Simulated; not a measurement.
# Nd4S8Cu4, PBE: a self-consistent calculation at fixed positions

Program: an electronic-structure code (development build), plane waves with its own PAW datasets. The cell is disordered. It was generated, and needn't be a real material.

## Input

Lengths are in Å, energies in eV and positions fractional. Keys for the starting density, mixing and convergence are left out.

```yaml
crystal:
  lattice:
    - [8.004747, -0.837226, 1.485355]
    - [-1.21734, 5.959128, 0.809343]
    - [-1.227461, -2.030972, 7.038235]
  atoms:
    - { symbol: Nd, position: [0.114247, 0.062512, 0.175534] }
    - { symbol: Nd, position: [0.749632, 0.106081, 0.841154] }
    - { symbol: Nd, position: [0.320265, 0.755232, 0.844588] }
    - { symbol: Nd, position: [0.770565, 0.422007, 0.276996] }
    - { symbol: S, position: [0.131454, 0.550419, 0.160432] }
    - { symbol: S, position: [0.10508, 0.088374, 0.755505] }
    - { symbol: S, position: [0.83693, 0.037062, 0.449686] }
    - { symbol: S, position: [0.974349, 0.776161, 0.545745] }
    - { symbol: Cu, position: [0.274313, 0.800439, 0.433214] }
    - { symbol: Cu, position: [0.044579, 0.402229, 0.587975] }
    - { symbol: Cu, position: [0.752603, 0.59783, 0.772824] }
    - { symbol: Cu, position: [0.476901, 0.455506, 0.554656] }
    - { symbol: S, position: [0.559053, 0.07795, 0.502227] }
    - { symbol: S, position: [0.63645, 0.732178, 0.07859] }
    - { symbol: S, position: [0.412904, 0.470344, 0.217439] }
    - { symbol: S, position: [0.414873, 0.263474, 0.919999] }
kpoints:
  mp_grid: { grid: [3, 3, 3], shift: [0.5, 0.5, 0.5] }
magnetization:
  spin_polarized: false
scf:
  occupations: { method: fermi_dirac }
  lower_state_search: "off"
hamiltonian:
  pseudopotentials: { kind: paw }
  xc: pbe
basis:
  ecutwfc: 420
```

## Result

- Free energy: -63040.6188 eV per cell, -3940.0387 eV per atom (its zero depends on the PAW datasets)
- Energy extrapolated to zero smearing: -63039.3284 eV per cell
- Valence electrons: 180
- k-points at the start of the run: 14
- Spin: not polarised

Electrons near each atom are the smooth valence density's integral over a sphere (radii in Å: Nd 1.40, S 1.32, Cu 1.40). The spheres may overlap, only waves up to 11 Å⁻¹ are summed, and the values aren't ionic charges.

| Atom | Electrons |
|---|---|
| Nd 1 | 11.47 |
| Nd 2 | 11.53 |
| Nd 3 | 11.47 |
| Nd 4 | 11.50 |
| S 5 | 5.31 |
| S 6 | 5.24 |
| S 7 | 5.38 |
| S 8 | 5.34 |
| Cu 9 | 18.27 |
| Cu 10 | 18.25 |
| Cu 11 | 18.23 |
| Cu 12 | 18.18 |
| S 13 | 5.26 |
| S 14 | 5.26 |
| S 15 | 5.29 |
| S 16 | 5.21 |

Long-wave Fourier components of the smooth valence density, as its integral over the cell times exp(-iG·r), in electrons:

| h k l | d, Å | Re | Im |
|---|---|---|---|
| 1 0 0 | 7.881 | 0.74 | -3.48 |
| 0 0 1 | 7.384 | -31.7 | 19.2 |
| 0 1 0 | 5.878 | -27.1 | 6.03 |
| 1 -1 0 | 5.463 | -3.67 | -3.67 |
| 1 0 1 | 5.415 | -18.4 | 9.32 |
| 1 0 -1 | 5.363 | 14.0 | 15.5 |
| 0 1 -1 | 4.844 | 20.3 | 11.0 |
| 1 -1 1 | 4.620 | 7.85 | 2.78 |
| 0 1 1 | 4.388 | 16.0 | -11.2 |
| 1 1 0 | 4.205 | 23.6 | -20.0 |
| 1 -1 -1 | 4.194 | 16.3 | -6.07 |
| 2 0 0 | 3.941 | -15.5 | -0.92 |
| 2 -1 0 | 3.772 | -3.48 | 25.9 |
| 1 1 -1 | 3.764 | -10.1 | 10.7 |

This state isn't known to be the ground state.
